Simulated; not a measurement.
# YCl6LiCs2, r2SCAN: a self-consistent calculation at fixed positions

Program: an electronic-structure code (development build), plane waves with its own PAW datasets. The cell matches entry 4344486 of the Crystallography Open Database, at 0.997 times its volume per atom.

## Input

Lengths are in Å, energies in eV and positions fractional. Keys for the starting density, mixing and convergence are left out.

```yaml
crystal:
  lattice:
    - [0.0, 5.238269, 5.238269]
    - [5.238269, 0.0, 5.238269]
    - [5.238269, 5.238269, 0.0]
  atoms:
    - { symbol: "Y", position: [0.0, 0.0, 0.0] }
    - { symbol: Cl, position: [0.74954, 0.25046, 0.25046] }
    - { symbol: Cl, position: [0.25046, 0.74954, 0.25046] }
    - { symbol: Cl, position: [0.25046, 0.74954, 0.74954] }
    - { symbol: Cl, position: [0.74954, 0.25046, 0.74954] }
    - { symbol: Cl, position: [0.25046, 0.25046, 0.74954] }
    - { symbol: Cl, position: [0.74954, 0.74954, 0.25046] }
    - { symbol: Li, position: [0.5, 0.5, 0.5] }
    - { symbol: Cs, position: [0.25, 0.25, 0.25] }
    - { symbol: Cs, position: [0.75, 0.75, 0.75] }
kpoints:
  mp_grid: { grid: [3, 3, 3], shift: [0.0, 0.0, 0.0] }
magnetization:
  spin_polarized: false
scf:
  occupations: { method: fermi_dirac }
  lower_state_search: "off"
hamiltonian:
  pseudopotentials: { kind: paw }
  xc: r2scan
basis:
  ecutwfc: 500
```

## Result

- Free energy: -21962.4627 eV per cell, -2196.2463 eV per atom (its zero depends on the PAW datasets)
- Energy extrapolated to zero smearing: -21962.4627 eV per cell
- Valence electrons: 74
- k-points at the start of the run: 4
- Spin: not polarised

Electrons near each atom are the smooth valence density's integral over a sphere (radii in Å: Y 1.40, Cl 1.28, Li 1.40, Cs 1.40). The spheres may overlap, only waves up to 11 Å⁻¹ are summed, and the values aren't ionic charges.

| Atom | Electrons |
|---|---|
| Y 1 | 8.80 |
| Cl 2 | 6.27 |
| Cl 3 | 6.27 |
| Cl 4 | 6.27 |
| Cl 5 | 6.27 |
| Cl 6 | 6.27 |
| Cl 7 | 6.27 |
| Li 8 | 2.50 |
| Cs 9 | 6.67 |
| Cs 10 | 6.67 |

Long-wave Fourier components of the smooth valence density, as its integral over the cell times exp(-iG·r), in electrons:

| h k l | d, Å | Re | Im |
|---|---|---|---|
| 0 0 1 | 6.049 | 6.08 | 0.00 |
| 0 1 0 | 6.049 | 6.08 | 0.00 |
| 1 0 0 | 6.049 | 6.08 | 0.00 |
| 1 1 1 | 6.049 | 6.08 | 0.00 |
| 0 1 1 | 5.238 | 9.70 | 0.00 |
| 1 0 1 | 5.238 | 9.70 | 0.00 |
| 1 1 0 | 5.238 | 9.70 | 0.00 |
| 0 1 -1 | 3.704 | 7.67 | 0.00 |
| 1 0 -1 | 3.704 | 7.67 | 0.00 |
| 1 1 2 | 3.704 | 7.67 | 0.00 |
| 1 -1 0 | 3.704 | 7.67 | 0.00 |
| 1 2 1 | 3.704 | 7.67 | 0.00 |
| 2 1 1 | 3.704 | 7.67 | 0.00 |
| 1 1 -1 | 3.159 | 3.67 | 0.00 |

This state isn't known to be the ground state.
